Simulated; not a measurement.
# As4Te6, a composed functional: a self-consistent calculation at fixed positions

Program: an electronic-structure code (development build), plane waves with its own PAW datasets. The cell is strained, with displaced atoms. It was generated, and needn't be a real material.

## Input

Lengths are in Å, energies in eV and positions fractional. Keys for the starting density, mixing and convergence are left out.

```yaml
crystal:
  lattice:
    - [0.025383, 4.112959, -0.00349]
    - [7.283109, -2.01116, 0.008874]
    - [0.877712, 0.014075, -9.954896]
  atoms:
    - { symbol: As, position: [0.721917, 0.220542, 0.544042] }
    - { symbol: As, position: [0.414549, 0.80472, 0.456637] }
    - { symbol: As, position: [0.298497, 0.416046, 0.860398] }
    - { symbol: As, position: [0.814784, 0.604339, 0.127758] }
    - { symbol: Te, position: [0.013097, 0.069816, 0.705775] }
    - { symbol: Te, position: [0.011037, 0.94979, 0.252817] }
    - { symbol: Te, position: [0.680598, 0.534402, 0.673183] }
    - { symbol: Te, position: [0.29279, 0.451468, 0.315299] }
    - { symbol: Te, position: [0.289466, 0.769911, 0.97622] }
    - { symbol: Te, position: [0.646318, 0.231299, 0.055243] }
kpoints:
  mp_grid: { grid: [4, 2, 1], shift: [0, 0, 0] }
magnetization:
  spin_polarized: false
scf:
  occupations: { method: methfessel_paxton, width: 0.1217 }
hamiltonian:
  pseudopotentials: { kind: paw }
  xc:
    exchange: pbe
    correlation: pbe
    exx: { coeff: 0.463, omega: 0.273 }
basis:
  ecutwfc: 420
```

## Result

The hybrid ran on the mesh above. Its free energy and density were then corrected to a 5×3×2 mesh, by adding the change that a PBE run showed between the two meshes.

- Free energy: -61357.7403 eV per cell, -6135.7740 eV per atom (its zero depends on the PAW datasets)
- Valence electrons: 156
- k-points at the start of the run: 6
- Spin: not polarised

Electrons near each atom are the smooth valence density's integral over a sphere (radii in Å: As 1.40, Te 1.40). The spheres may overlap, only waves up to 11 Å⁻¹ are summed, and the values aren't ionic charges.

| Atom | Electrons |
|---|---|
| As 1 | 13.81 |
| As 2 | 13.50 |
| As 3 | 13.85 |
| As 4 | 13.88 |
| Te 5 | 14.11 |
| Te 6 | 13.90 |
| Te 7 | 14.14 |
| Te 8 | 13.92 |
| Te 9 | 14.08 |
| Te 10 | 13.96 |

Long-wave Fourier components of the smooth valence density, as its integral over the cell times exp(-iG·r), in electrons:

| h k l | d, Å | Re | Im |
|---|---|---|---|
| 0 0 1 | 9.956 | 3.21 | -3.14 |
| 0 1 0 | 7.268 | -13.2 | -2.06 |
| 0 1 1 | 6.129 | 4.42 | 1.28 |
| 0 1 -1 | 5.641 | -24.6 | 7.15 |
| 0 0 2 | 4.978 | 1.13 | -12.1 |
| 0 1 2 | 4.284 | -4.01 | -0.06 |
| 1 0 0 | 3.970 | -5.56 | 0.67 |
| 0 1 -2 | 3.950 | 11.4 | 8.08 |
| 1 -1 0 | 3.945 | 4.10 | -0.14 |
| 1 0 1 | 3.720 | 0.56 | -10.8 |
| 1 -1 -1 | 3.695 | 3.63 | -19.5 |
| 1 0 -1 | 3.656 | 6.00 | -3.59 |
| 1 -1 1 | 3.640 | -7.23 | -8.65 |
| 0 2 0 | 3.634 | 2.65 | 1.75 |

This state isn't known to be the ground state.
